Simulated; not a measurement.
# Co2Sc2, HSE06: a self-consistent calculation at fixed positions

Program: an electronic-structure code (development build), plane waves with its own PAW datasets. The cell is strained, with displaced atoms. It was generated, and needn't be a real material.

## Input

Lengths are in Å, energies in eV and positions fractional. Keys for the starting density, mixing and convergence are left out.

```yaml
crystal:
  lattice:
    - [3.033172, -0.04309, -3.162911]
    - [-0.064428, 3.092025, -0.021338]
    - [3.199998, -0.085766, 3.329737]
  atoms:
    - { symbol: Co, position: [0.011065, 0.979975, 0.005873], spin: 3.0 }
    - { symbol: Co, position: [0.492777, 0.010014, 0.511261], spin: -3.0 }
    - { symbol: Sc, position: [0.995772, 0.499302, 0.489511] }
    - { symbol: Sc, position: [0.500139, 0.492642, 0.000174] }
kpoints:
  mp_grid: { grid: [4, 6, 4], shift: [0, 0, 0] }
magnetization:
  spin_polarized: true
scf:
  occupations: { method: fermi_dirac }
hamiltonian:
  pseudopotentials: { kind: paw }
  xc: hse06
basis:
  ecutwfc: 420
```

## Result

- Free energy: -14521.6853 eV per cell, -3630.4213 eV per atom (its zero depends on the PAW datasets)
- Energy extrapolated to zero smearing: -14521.6639 eV per cell
- Valence electrons: 56
- k-points at the start of the run: 52
- Spin: collinear
- Total spin moment of the cell: about 0.7 μB

Electrons near each atom are the smooth valence density's integral over a sphere (radii in Å: Co 1.39, Sc 1.40). The spheres may overlap, only waves up to 11 Å⁻¹ are summed, and the values aren't ionic charges. The spin moments are the program's own, from other spheres that don't overlap.

| Atom | Electrons | Spin moment, μB |
|---|---|---|
| Co 1 | 16.66 | 1.54 |
| Co 2 | 16.65 | 1.54 |
| Sc 3 | 9.71 | -0.50 |
| Sc 4 | 9.71 | -0.49 |

Long-wave Fourier components of the smooth valence density, as its integral over the cell times exp(-iG·r), in electrons:

| h k l | d, Å | Re | Im |
|---|---|---|---|
| 0 0 1 | 4.612 | 0.05 | -0.06 |
| 1 0 0 | 4.378 | -0.02 | -1.47 |
| 1 0 -1 | 3.243 | 12.7 | 1.37 |
| 1 0 1 | 3.111 | 12.7 | -2.30 |
| 0 1 0 | 3.090 | 12.6 | 0.47 |
| 0 1 -1 | 2.614 | -0.16 | 1.21 |
| 1 -1 0 | 2.550 | -0.16 | -3.85 |
| 0 1 1 | 2.522 | 0.05 | 2.66 |
| 1 1 0 | 2.500 | -0.02 | 0.92 |
| 0 0 2 | 2.306 | 30.9 | -1.68 |
| 1 1 -1 | 2.250 | 30.3 | 1.59 |
| 1 -1 1 | 2.239 | 30.0 | -1.84 |
| 1 -1 -1 | 2.224 | 29.8 | -0.20 |
| 2 0 0 | 2.189 | 29.5 | -0.26 |

This state isn't known to be the ground state.
